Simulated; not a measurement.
# Cs2N2O6, PBE: a self-consistent calculation at fixed positions

Program: an electronic-structure code (development build), plane waves with its own PAW datasets. The cell is a slab in vacuum. It was generated, and needn't be a real material.

## Input

Lengths are in Å, energies in eV and positions fractional. Keys for the starting density, mixing and convergence are left out.

```yaml
crystal:
  lattice:
    - [7.702658, 0.0, 0.0]
    - [-0.118824, -5.301708, 0.0]
    - [0.0, 0.0, 15.035075]
  atoms:
    - { symbol: Cs, position: [0.751295, 0.496343, 0.139599] }
    - { symbol: Cs, position: [0.393341, 0.998195, 0.06087] }
    - { symbol: "N", position: [0.928439, 0.009323, 0.037796] }
    - { symbol: "N", position: [0.213469, 0.508556, 0.161239] }
    - { symbol: O, position: [0.986281, 0.993574, 0.105356] }
    - { symbol: O, position: [0.781993, 0.006327, 0.025745] }
    - { symbol: O, position: [0.371734, 0.500383, 0.173754] }
    - { symbol: O, position: [0.158924, 0.495811, 0.087262] }
    - { symbol: O, position: [0.608432, 0.998462, 0.227063] }
    - { symbol: O, position: [0.115817, 0.503394, 0.221078] }
kpoints:
  mp_grid: { grid: [3, 4, 1], shift: [0.5, 0.0, 0.0] }
magnetization:
  spin_polarized: false
scf:
  occupations: { method: fermi_dirac }
  lower_state_search: "off"
hamiltonian:
  pseudopotentials: { kind: paw }
  xc: pbe
basis:
  ecutwfc: 420
```

## Result

- Free energy: -15502.4772 eV per cell, -1550.2477 eV per atom (its zero depends on the PAW datasets)
- Energy extrapolated to zero smearing: -15502.2870 eV per cell
- Valence electrons: 64
- k-points at the start of the run: 7
- Spin: not polarised

Electrons near each atom are the smooth valence density's integral over a sphere (radii in Å: Cs 1.40, N 1.02, O 0.95). The spheres may overlap, only waves up to 11 Å⁻¹ are summed, and the values aren't ionic charges.

| Atom | Electrons |
|---|---|
| Cs 1 | 6.69 |
| Cs 2 | 6.69 |
| N 3 | 7.05 |
| N 4 | 7.41 |
| O 5 | 6.26 |
| O 6 | 6.21 |
| O 7 | 6.03 |
| O 8 | 6.15 |
| O 9 | 5.23 |
| O 10 | 6.15 |

Long-wave Fourier components of the smooth valence density, as its integral over the cell times exp(-iG·r), in electrons:

| h k l | d, Å | Re | Im |
|---|---|---|---|
| 0 0 1 | 15.035 | 40.7 | -39.9 |
| 1 0 0 | 7.701 | 5.26 | -2.68 |
| 0 0 2 | 7.518 | 1.09 | -39.2 |
| 1 0 1 | 6.854 | 1.46 | -1.39 |
| 1 0 -1 | 6.854 | 10.5 | 0.99 |
| 1 0 2 | 5.379 | 0.97 | 0.31 |
| 1 0 -2 | 5.379 | 10.7 | 9.49 |
| 0 1 0 | 5.302 | 0.10 | -0.06 |
| 0 0 3 | 5.012 | -11.7 | -13.7 |
| 0 1 1 | 5.000 | 6.04 | 7.84 |
| 0 1 -1 | 5.000 | 5.51 | -8.42 |
| 1 -1 0 | 4.413 | -3.06 | 17.8 |
| 0 1 2 | 4.333 | 16.4 | 5.19 |
| 0 1 -2 | 4.333 | 16.2 | -6.43 |

This state isn't known to be the ground state.
